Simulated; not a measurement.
# Cs2SbAgCl6, a composed functional: a self-consistent calculation at fixed positions

Program: an electronic-structure code (development build), plane waves with its own PAW datasets. The cell matches entry 1546185 of the Crystallography Open Database, at 1.043 times its volume per atom.

## Input

Lengths are in Å, energies in eV and positions fractional. Keys for the starting density, mixing and convergence are left out.

```yaml
crystal:
  lattice:
    - [0.0, 5.408031, 5.408031]
    - [5.408031, 0.0, 5.408031]
    - [5.408031, 5.408031, 0.0]
  atoms:
    - { symbol: Cs, position: [0.25, 0.25, 0.25] }
    - { symbol: Cs, position: [0.75, 0.75, 0.75] }
    - { symbol: Sb, position: [0.0, 0.0, 0.0] }
    - { symbol: Ag, position: [0.5, 0.5, 0.5] }
    - { symbol: Cl, position: [0.75373, 0.24627, 0.24627] }
    - { symbol: Cl, position: [0.24627, 0.75373, 0.24627] }
    - { symbol: Cl, position: [0.24627, 0.75373, 0.75373] }
    - { symbol: Cl, position: [0.75373, 0.24627, 0.75373] }
    - { symbol: Cl, position: [0.24627, 0.24627, 0.75373] }
    - { symbol: Cl, position: [0.75373, 0.75373, 0.24627] }
kpoints:
  mp_grid: { grid: [3, 3, 3], shift: [0.0, 0.0, 0.0] }
magnetization:
  spin_polarized: false
scf:
  occupations: { method: methfessel_paxton, width: 0.0243 }
  lower_state_search: "off"
hamiltonian:
  pseudopotentials: { kind: paw }
  xc:
    exchange: { pbe: { weight: 1.0, kappa: 1.049, mu: 0.2149 } }
    correlation: lyp
basis:
  ecutwfc: 420
```

## Result

- Free energy: -31902.4620 eV per cell, -3190.2462 eV per atom (its zero depends on the PAW datasets)
- Energy extrapolated to zero smearing: -31902.4620 eV per cell
- Valence electrons: 94
- k-points at the start of the run: 4
- Spin: not polarised

Electrons near each atom are the smooth valence density's integral over a sphere (radii in Å: Cs 1.40, Sb 1.40, Ag 1.40, Cl 1.28). The spheres may overlap, only waves up to 11 Å⁻¹ are summed, and the values aren't ionic charges.

| Atom | Electrons |
|---|---|
| Cs 1 | 6.66 |
| Cs 2 | 6.66 |
| Sb 3 | 12.79 |
| Ag 4 | 17.84 |
| Cl 5 | 6.21 |
| Cl 6 | 6.21 |
| Cl 7 | 6.21 |
| Cl 8 | 6.21 |
| Cl 9 | 6.21 |
| Cl 10 | 6.21 |

Long-wave Fourier components of the smooth valence density, as its integral over the cell times exp(-iG·r), in electrons:

| h k l | d, Å | Re | Im |
|---|---|---|---|
| 0 0 1 | 6.245 | -3.48 | 0.00 |
| 0 1 0 | 6.245 | -3.48 | 0.00 |
| 1 0 0 | 6.245 | -3.48 | 0.00 |
| 1 1 1 | 6.245 | -3.48 | 0.00 |
| 0 1 1 | 5.408 | 27.9 | 0.00 |
| 1 0 1 | 5.408 | 27.9 | 0.00 |
| 1 1 0 | 5.408 | 27.9 | 0.00 |
| 0 1 -1 | 3.824 | 24.3 | 0.00 |
| 1 0 -1 | 3.824 | 24.3 | 0.00 |
| 1 1 2 | 3.824 | 24.3 | 0.00 |
| 1 2 1 | 3.824 | 24.3 | 0.00 |
| 1 -1 0 | 3.824 | 24.3 | 0.00 |
| 2 1 1 | 3.824 | 24.3 | 0.00 |
| 0 1 2 | 3.261 | -4.24 | 0.00 |

This state isn't known to be the ground state.
